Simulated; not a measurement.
# CaF2, r2SCAN: a self-consistent calculation at fixed positions

Program: an electronic-structure code (development build), plane waves with its own PAW datasets. The cell is strained, with displaced atoms. It was generated, and needn't be a real material.

## Input

Lengths are in Å, energies in eV and positions fractional. Keys for the starting density, mixing and convergence are left out.

```yaml
crystal:
  lattice:
    - [0.015806, 2.663579, 2.635154]
    - [2.704399, 0.021049, 2.629912]
    - [2.707097, 2.661034, 0.018351]
  atoms:
    - { symbol: Ca, position: [0.048776, 0.005293, 0.985109] }
    - { symbol: F, position: [0.233201, 0.341589, 0.235186] }
    - { symbol: F, position: [0.841327, 0.728945, 0.783895] }
kpoints:
  mp_grid: { grid: [6, 6, 6], shift: [0.0, 0.5, 0.5] }
magnetization:
  spin_polarized: false
scf:
  occupations: { method: fermi_dirac }
  lower_state_search: "off"
hamiltonian:
  pseudopotentials: { kind: paw }
  xc: r2scan
basis:
  ecutwfc: 500
```

## Result

- Free energy: -3447.4051 eV per cell, -1149.1350 eV per atom (its zero depends on the PAW datasets)
- Energy extrapolated to zero smearing: -3447.4051 eV per cell
- Valence electrons: 24
- k-points at the start of the run: 108
- Spin: not polarised

Electrons near each atom are the smooth valence density's integral over a sphere (radii in Å: Ca 1.40, F 0.96). The spheres may overlap, only waves up to 11 Å⁻¹ are summed, and the values aren't ionic charges.

| Atom | Electrons |
|---|---|
| Ca 1 | 8.77 |
| F 2 | 6.81 |
| F 3 | 6.80 |

Long-wave Fourier components of the smooth valence density, as its integral over the cell times exp(-iG·r), in electrons:

| h k l | d, Å | Re | Im |
|---|---|---|---|
| 1 1 1 | 3.090 | 4.28 | -0.67 |
| 1 0 0 | 3.065 | 9.18 | -2.62 |
| 0 0 1 | 3.061 | 7.46 | 0.43 |
| 0 1 0 | 3.057 | 1.94 | 0.65 |
| 0 1 1 | 2.698 | -4.72 | 3.18 |
| 1 0 1 | 2.652 | -3.80 | 1.59 |
| 1 1 0 | 2.623 | -4.50 | 2.85 |
| 1 1 2 | 1.898 | 9.37 | -4.47 |
| 1 2 1 | 1.885 | 8.56 | -5.86 |
| 1 -1 0 | 1.885 | 8.94 | -0.94 |
| 1 0 -1 | 1.876 | 10.2 | -2.54 |
| 2 1 1 | 1.873 | 7.61 | -6.23 |
| 0 1 -1 | 1.857 | 9.52 | -1.45 |
| 1 2 2 | 1.627 | 2.11 | -0.19 |

This state isn't known to be the ground state.
